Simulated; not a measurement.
# PtF6Cs2, PBE: a self-consistent calculation at fixed positions

Program: an electronic-structure code (development build), plane waves with its own PAW datasets. The cell is a known structure type with other elements put in, then strained and with its atoms displaced. It was generated, and needn't be a real material.

## Input

Lengths are in Å, energies in eV and positions fractional. Keys for the starting density, mixing and convergence are left out.

```yaml
crystal:
  lattice:
    - [6.073599, -0.02911, 0.024357]
    - [-3.06201, 5.4534, 0.018945]
    - [0.019161, 0.028273, 4.983122]
  atoms:
    - { symbol: Pt, position: [0.010103, 0.003267, 0.988613] }
    - { symbol: F, position: [0.297688, 0.146733, 0.221534] }
    - { symbol: F, position: [0.844722, 0.146492, 0.215354] }
    - { symbol: F, position: [0.849254, 0.655703, 0.197436] }
    - { symbol: F, position: [0.155226, 0.300239, 0.763946] }
    - { symbol: F, position: [0.161996, 0.855386, 0.759006] }
    - { symbol: F, position: [0.696519, 0.850092, 0.787597] }
    - { symbol: Cs, position: [0.334383, 0.655475, 0.303589] }
    - { symbol: Cs, position: [0.649288, 0.332494, 0.692036] }
kpoints:
  mp_grid: { grid: [4, 4, 4], shift: [0.5, 0.0, 0.0] }
magnetization:
  spin_polarized: false
scf:
  occupations: { method: fermi_dirac }
  lower_state_search: "off"
hamiltonian:
  pseudopotentials: { kind: paw }
  xc: pbe
basis:
  ecutwfc: 420
```

## Result

- Free energy: -28717.2005 eV per cell, -3190.8001 eV per atom (its zero depends on the PAW datasets)
- Energy extrapolated to zero smearing: -28717.2004 eV per cell
- Valence electrons: 78
- k-points at the start of the run: 32
- Spin: not polarised

Electrons near each atom are the smooth valence density's integral over a sphere (radii in Å: Pt 1.40, F 0.96, Cs 1.40). The spheres may overlap, only waves up to 11 Å⁻¹ are summed, and the values aren't ionic charges.

| Atom | Electrons |
|---|---|
| Pt 1 | 17.35 |
| F 2 | 6.72 |
| F 3 | 6.67 |
| F 4 | 6.63 |
| F 5 | 6.68 |
| F 6 | 6.69 |
| F 7 | 6.70 |
| Cs 8 | 6.70 |
| Cs 9 | 6.71 |

Long-wave Fourier components of the smooth valence density, as the integral over the cell of the density times exp(-iG·r), in electrons:

| h k l | d, Å | Re | Im |
|---|---|---|---|
| 0 1 0 | 5.438 | 18.5 | -1.29 |
| 1 -1 0 | 5.324 | 19.1 | -1.57 |
| 1 0 0 | 5.281 | 18.5 | -1.55 |
| 0 0 1 | 4.983 | 17.4 | 1.32 |
| 0 1 1 | 3.695 | 13.4 | 3.02 |
| 0 1 -1 | 3.653 | 16.6 | -1.94 |
| 1 0 1 | 3.647 | 17.1 | 1.70 |
| 1 -1 1 | 3.640 | 13.9 | 1.69 |
| 1 -1 -1 | 3.636 | 16.4 | -2.94 |
| 1 0 -1 | 3.602 | 13.3 | 1.18 |
| 1 -2 0 | 3.126 | 7.24 | 2.89 |
| 1 1 0 | 3.100 | 6.79 | -2.31 |
| 2 -1 0 | 3.037 | 6.20 | -2.45 |
| 0 2 0 | 2.719 | -4.19 | -2.35 |

This state isn't known to be the ground state.
